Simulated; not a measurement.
# BrH2, PBE: a self-consistent calculation at fixed positions

Program: an electronic-structure code (development build), plane waves with its own PAW datasets. The cell is a known structure type with other elements put in, then strained and with its atoms displaced. It was generated, and needn't be a real material.

## Input

Lengths are in Å, energies in eV and positions fractional. Keys for the starting density, mixing and convergence are left out.

```yaml
crystal:
  lattice:
    - [0.000133, 2.801159, 2.648182]
    - [2.759661, -0.03464, 2.682956]
    - [2.735874, 2.812145, -0.010853]
  atoms:
    - { symbol: Br, position: [0.988896, 0.922181, 0.082076] }
    - { symbol: H, position: [0.209293, 0.218011, 0.217991] }
    - { symbol: H, position: [0.767914, 0.717649, 0.773704] }
kpoints:
  mp_grid: { grid: [6, 6, 6], shift: [0.5, 0.5, 0.5] }
magnetization:
  spin_polarized: false
scf:
  occupations: { method: fermi_dirac, width: 0.0181 }
  lower_state_search: "off"
hamiltonian:
  pseudopotentials: { kind: paw }
  xc: pbe
basis:
  ecutwfc: 420
```

## Result

- Free energy: -2811.9536 eV per cell, -937.3179 eV per atom (its zero depends on the PAW datasets)
- Energy extrapolated to zero smearing: -2811.9529 eV per cell
- Valence electrons: 9
- k-points at the start of the run: 108
- Spin: not polarised

Electrons near each atom are the smooth valence density's integral over a sphere (radii in Å: Br 1.40, H 0.66). The spheres may overlap, only waves up to 11 Å⁻¹ are summed, and the values aren't ionic charges.

| Atom | Electrons |
|---|---|
| Br 1 | 5.87 |
| H 2 | 0.46 |
| H 3 | 0.46 |

Long-wave Fourier components of the smooth valence density, as its integral over the cell times exp(-iG·r), in electrons:

| h k l | d, Å | Re | Im |
|---|---|---|---|
| 0 1 0 | 3.206 | 2.74 | 1.47 |
| 0 0 1 | 3.169 | 2.87 | -1.49 |
| 1 1 1 | 3.153 | 2.63 | -0.01 |
| 1 0 0 | 3.152 | 3.24 | 0.23 |
| 1 0 1 | 2.824 | 1.19 | -1.17 |
| 0 1 1 | 2.748 | 1.27 | -0.30 |
| 1 1 0 | 2.671 | 0.85 | 0.87 |
| 1 -1 0 | 1.977 | 1.26 | -0.35 |
| 1 1 2 | 1.961 | 1.13 | -0.13 |
| 0 1 -1 | 1.956 | 0.99 | 0.64 |
| 2 1 1 | 1.924 | 1.08 | 0.27 |
| 1 2 1 | 1.923 | 1.03 | 0.60 |
| 1 0 -1 | 1.907 | 1.07 | 0.31 |
| 1 -1 1 | 1.703 | 0.27 | -0.14 |

This state isn't known to be the ground state.
